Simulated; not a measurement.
# K2Mg2F6, PBE: a self-consistent calculation at fixed positions

Program: an electronic-structure code (development build), plane waves with its own PAW datasets. The cell is strained, with displaced atoms. It was generated, and needn't be a real material.

## Input

Lengths are in Å, energies in eV and positions fractional. Keys for the starting density, mixing and convergence are left out.

```yaml
crystal:
  lattice:
    - [4.031105, 0.002386, -4.033322]
    - [5.4e-05, 4.039694, -0.002332]
    - [4.037098, -0.002278, 4.039315]
  atoms:
    - { symbol: K, position: [0.005112, 0.495876, 0.501489] }
    - { symbol: K, position: [0.494724, 0.501307, 0.003351] }
    - { symbol: Mg, position: [0.003143, 0.993104, 0.997979] }
    - { symbol: Mg, position: [0.491744, 0.9994, 0.501074] }
    - { symbol: F, position: [0.24993, 0.006779, 0.243686] }
    - { symbol: F, position: [0.757562, 0.001097, 0.752881] }
    - { symbol: F, position: [0.9967, 0.519488, 0.009038] }
    - { symbol: F, position: [0.502893, 0.505234, 0.496112] }
    - { symbol: F, position: [0.248555, 0.994172, 0.752759] }
    - { symbol: F, position: [0.742629, 0.996012, 0.2488] }
kpoints:
  mp_grid: { grid: [3, 5, 3], shift: [0.0, 0.5, 0.0] }
magnetization:
  spin_polarized: false
scf:
  occupations: { method: gaussian, width: 0.0108 }
  lower_state_search: "off"
hamiltonian:
  pseudopotentials: { kind: paw }
  xc: pbe
basis:
  ecutwfc: 420
```

## Result

- Free energy: -11789.3635 eV per cell, -1178.9363 eV per atom (its zero depends on the PAW datasets)
- Energy extrapolated to zero smearing: -11789.3635 eV per cell
- Valence electrons: 80
- k-points at the start of the run: 23
- Spin: not polarised

Electrons near each atom are the smooth valence density's integral over a sphere (radii in Å: K 1.40, Mg 1.40, F 0.96). The spheres may overlap, only waves up to 11 Å⁻¹ are summed, and the values aren't ionic charges.

| Atom | Electrons |
|---|---|
| K 1 | 7.84 |
| K 2 | 7.84 |
| Mg 3 | 9.85 |
| Mg 4 | 9.66 |
| F 5 | 6.76 |
| F 6 | 6.75 |
| F 7 | 6.75 |
| F 8 | 6.75 |
| F 9 | 6.76 |
| F 10 | 6.74 |

Long-wave Fourier components of the smooth valence density, as its integral over the cell times exp(-iG·r), in electrons:

| h k l | d, Å | Re | Im |
|---|---|---|---|
| 0 0 1 | 5.711 | 0.56 | -0.47 |
| 1 0 0 | 5.702 | 0.09 | -0.82 |
| 0 1 0 | 4.040 | 15.7 | 1.32 |
| 1 0 -1 | 4.036 | 15.6 | -0.62 |
| 1 0 1 | 4.034 | 15.6 | 0.75 |
| 0 1 -1 | 3.299 | 0.75 | 0.33 |
| 1 1 0 | 3.298 | -0.04 | 0.25 |
| 0 1 1 | 3.297 | 0.29 | 1.68 |
| 1 -1 0 | 3.295 | 0.26 | -1.01 |
| 1 1 -1 | 2.857 | 12.7 | 0.08 |
| 0 0 2 | 2.855 | 12.7 | -0.68 |
| 1 1 1 | 2.855 | 12.8 | 2.54 |
| 1 -1 1 | 2.854 | 12.7 | -1.20 |
| 1 -1 -1 | 2.854 | 12.8 | -1.25 |

This state isn't known to be the ground state.
